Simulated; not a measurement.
# O8V2Sb2, r2SCAN: a self-consistent calculation at fixed positions

Program: an electronic-structure code (development build), plane waves with its own PAW datasets. The cell is a known structure type with other elements put in, at an estimated volume. It was generated, and needn't be a real material.

## Input

Lengths are in Å, energies in eV and positions fractional. Keys for the starting density, mixing and convergence are left out.

```yaml
crystal:
  lattice:
    - [2.9027, 4.30093, 0.0]
    - [2.9027, -4.30093, 0.0]
    - [0.0, 0.0, -6.638194]
  atoms:
    - { symbol: O, position: [0.2503, 0.7497, 0.9566] }
    - { symbol: O, position: [0.7497, 0.2503, 0.4566] }
    - { symbol: O, position: [0.7497, 0.2503, 0.0434] }
    - { symbol: O, position: [0.2503, 0.7497, 0.5434] }
    - { symbol: V, position: [0.36258, 0.63742, 0.75] }
    - { symbol: V, position: [0.63742, 0.36258, 0.25] }
    - { symbol: O, position: [0.738, 0.7806, 0.75] }
    - { symbol: O, position: [0.262, 0.2194, 0.25] }
    - { symbol: O, position: [0.7806, 0.738, 0.25] }
    - { symbol: O, position: [0.2194, 0.262, 0.75] }
    - { symbol: Sb, position: [0.0, 0.0, 0.0] }
    - { symbol: Sb, position: [0.0, 0.0, 0.5] }
kpoints:
  mp_grid: { grid: [4, 4, 3], shift: [0.0, 0.0, 0.0] }
magnetization:
  spin_polarized: false
scf:
  occupations: { method: fermi_dirac }
  lower_state_search: "off"
hamiltonian:
  pseudopotentials: { kind: paw }
  xc: r2scan
basis:
  ecutwfc: 500
```

## Result

- Free energy: -23382.9098 eV per cell, -1948.5758 eV per atom (its zero depends on the PAW datasets)
- Energy extrapolated to zero smearing: -23382.9040 eV per cell
- Valence electrons: 104
- k-points at the start of the run: 14
- Spin: not polarised

Electrons near each atom are the smooth valence density's integral over a sphere (radii in Å: O 0.95, V 1.40, Sb 1.40). The spheres may overlap, only waves up to 11 Å⁻¹ are summed, and the values aren't ionic charges.

| Atom | Electrons |
|---|---|
| O 1 | 5.75 |
| O 2 | 5.75 |
| O 3 | 5.75 |
| O 4 | 5.75 |
| V 5 | 14.46 |
| V 6 | 14.46 |
| O 7 | 5.77 |
| O 8 | 5.77 |
| O 9 | 5.77 |
| O 10 | 5.77 |
| Sb 11 | 13.11 |
| Sb 12 | 13.11 |

Long-wave Fourier components of the smooth valence density, as its integral over the cell times exp(-iG·r), in electrons:

| h k l | d, Å | Re | Im |
|---|---|---|---|
| 0 1 0 | 4.812 | 10.8 | 0.00 |
| 1 0 0 | 4.812 | 10.8 | 0.00 |
| 1 -1 0 | 4.301 | 17.9 | 0.00 |
| 0 1 1 | 3.896 | -19.7 | 0.00 |
| 0 1 -1 | 3.896 | 19.7 | 0.00 |
| 1 0 1 | 3.896 | 19.7 | 0.00 |
| 1 0 -1 | 3.896 | -19.7 | 0.00 |
| 1 -1 1 | 3.610 | -23.2 | 0.00 |
| 1 -1 -1 | 3.610 | 23.2 | 0.00 |
| 0 0 2 | 3.319 | -1.44 | 0.00 |
| 1 1 0 | 2.903 | 33.0 | 0.00 |
| 0 1 2 | 2.732 | 25.2 | 0.00 |
| 0 1 -2 | 2.732 | 25.2 | 0.00 |
| 1 0 2 | 2.732 | 25.2 | 0.00 |

This state isn't known to be the ground state.
